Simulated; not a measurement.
# Al17N18, PBE: a self-consistent calculation at fixed positions

Program: an electronic-structure code (development build), plane waves with its own PAW datasets. The cell is a crystal's, with a point defect. It was generated, and needn't be a real material.

## Input

Lengths are in Å, energies in eV and positions fractional. Keys for the starting density, mixing and convergence are left out.

```yaml
crystal:
  lattice:
    - [9.31257064, 0.0, 0.0]
    - [-4.65628532, 8.06492275, 0.0]
    - [0.0, 0.0, 5.01326719]
  atoms:
    - { symbol: Al, position: [0.111111111, 0.222222222, 0.0] }
    - { symbol: Al, position: [0.111111111, 0.555555556, 0.0] }
    - { symbol: Al, position: [0.444444444, 0.888888889, 0.0] }
    - { symbol: Al, position: [0.444444444, 0.222222222, 0.0] }
    - { symbol: Al, position: [0.444444444, 0.555555556, 0.0] }
    - { symbol: Al, position: [0.777777778, 0.888888889, 0.0] }
    - { symbol: Al, position: [0.777777778, 0.222222222, 0.0] }
    - { symbol: Al, position: [0.777777778, 0.555555556, 0.0] }
    - { symbol: Al, position: [0.222222222, 0.777777778, 0.5] }
    - { symbol: Al, position: [0.222222222, 0.111111111, 0.5] }
    - { symbol: Al, position: [0.222222222, 0.444444444, 0.5] }
    - { symbol: Al, position: [0.555555556, 0.777777778, 0.5] }
    - { symbol: Al, position: [0.555555556, 0.111111111, 0.5] }
    - { symbol: Al, position: [0.555555556, 0.444444444, 0.5] }
    - { symbol: Al, position: [0.888888889, 0.777777778, 0.5] }
    - { symbol: Al, position: [0.888888889, 0.111111111, 0.5] }
    - { symbol: Al, position: [0.888888889, 0.444444444, 0.5] }
    - { symbol: "N", position: [0.111111111, 0.888888889, 0.389272745], spin: 0.75 }
    - { symbol: "N", position: [0.111111111, 0.222222222, 0.379] }
    - { symbol: "N", position: [0.111111111, 0.555555556, 0.379] }
    - { symbol: "N", position: [0.444444444, 0.888888889, 0.379] }
    - { symbol: "N", position: [0.444444444, 0.222222222, 0.379] }
    - { symbol: "N", position: [0.444444444, 0.555555556, 0.379] }
    - { symbol: "N", position: [0.777777778, 0.888888889, 0.379] }
    - { symbol: "N", position: [0.777777778, 0.222222222, 0.379] }
    - { symbol: "N", position: [0.777777778, 0.555555556, 0.379] }
    - { symbol: "N", position: [0.225246525, 0.774753475, 0.875706535], spin: 0.75 }
    - { symbol: "N", position: [0.225246525, 0.117159716, 0.875706535], spin: 0.75 }
    - { symbol: "N", position: [0.222222222, 0.444444444, 0.879] }
    - { symbol: "N", position: [0.555555556, 0.777777778, 0.879] }
    - { symbol: "N", position: [0.555555556, 0.111111111, 0.879] }
    - { symbol: "N", position: [0.555555556, 0.444444444, 0.879] }
    - { symbol: "N", position: [0.882840284, 0.774753475, 0.875706535], spin: 0.75 }
    - { symbol: "N", position: [0.888888889, 0.111111111, 0.879] }
    - { symbol: "N", position: [0.888888889, 0.444444444, 0.879] }
kpoints:
  mp_grid: { grid: [3, 3, 4], shift: [0.0, 0.0, 0.5] }
magnetization:
  spin_polarized: true
scf:
  occupations: { method: fermi_dirac }
hamiltonian:
  pseudopotentials: { kind: paw }
  xc: pbe
basis:
  ecutwfc: 420
```

## Result

- Free energy: -16089.5697 eV per cell, -459.7020 eV per atom (its zero depends on the PAW datasets)
- Energy extrapolated to zero smearing: -16089.5511 eV per cell
- Valence electrons: 141
- k-points at the start of the run: 8
- Spin: collinear
- Total spin moment of the cell: about 3.0 μB

Electrons near each atom are the smooth valence density's integral over a sphere (radii in Å: Al 1.40, N 1.02). The spheres may overlap, only waves up to 11 Å⁻¹ are summed, and the values aren't ionic charges. The spin moments are the program's own, from other spheres that don't overlap.

| Atom | Electrons | Spin moment, μB |
|---|---|---|
| Al 1 | 3.45 | 0.00 |
| Al 2 | 3.45 | 0.00 |
| Al 3 | 3.45 | 0.00 |
| Al 4 | 3.45 | 0.00 |
| Al 5 | 3.43 | 0.00 |
| Al 6 | 3.45 | 0.00 |
| Al 7 | 3.44 | 0.00 |
| Al 8 | 3.45 | 0.00 |
| Al 9 | 3.46 | 0.00 |
| Al 10 | 3.46 | 0.00 |
| Al 11 | 3.44 | 0.00 |
| Al 12 | 3.44 | 0.00 |
| Al 13 | 3.43 | 0.00 |
| Al 14 | 3.44 | 0.00 |
| Al 15 | 3.46 | 0.00 |
| Al 16 | 3.43 | 0.00 |
| Al 17 | 3.43 | 0.00 |
| N 18 | 4.91 | 0.50 |
| N 19 | 5.17 | 0.01 |
| N 20 | 5.17 | 0.01 |
| N 21 | 5.17 | 0.01 |
| N 22 | 5.17 | 0.01 |
| N 23 | 5.18 | 0.00 |
| N 24 | 5.17 | 0.01 |
| N 25 | 5.18 | 0.00 |
| N 26 | 5.17 | 0.01 |
| N 27 | 4.92 | 0.46 |
| N 28 | 4.92 | 0.46 |
| N 29 | 5.17 | 0.05 |
| N 30 | 5.17 | 0.05 |
| N 31 | 5.18 | 0.00 |
| N 32 | 5.17 | 0.05 |
| N 33 | 4.92 | 0.46 |
| N 34 | 5.18 | 0.00 |
| N 35 | 5.18 | 0.00 |

Long-wave Fourier components of the smooth valence density, as its integral over the cell times exp(-iG·r), in electrons:

| h k l | d, Å | Re | Im |
|---|---|---|---|
| 0 1 0 | 8.065 | -2.08 | -1.64 |
| 1 0 0 | 8.065 | -2.08 | 1.64 |
| 1 -1 0 | 8.065 | -0.38 | 2.63 |
| 0 0 1 | 5.013 | -2.05 | 0.32 |
| 1 1 0 | 4.656 | -1.89 | 0.00 |
| 1 -2 0 | 4.656 | 0.95 | 1.64 |
| 2 -1 0 | 4.656 | 0.95 | 1.64 |
| 0 1 1 | 4.258 | -1.44 | -1.04 |
| 0 1 -1 | 4.258 | -1.21 | -1.14 |
| 1 0 1 | 4.258 | -1.21 | 1.14 |
| 1 0 -1 | 4.258 | -1.44 | 1.04 |
| 1 -1 1 | 4.258 | -0.18 | 1.77 |
| 1 -1 -1 | 4.258 | -0.38 | 1.62 |
| 0 2 0 | 4.032 | -0.51 | -1.51 |

This state isn't known to be the ground state.
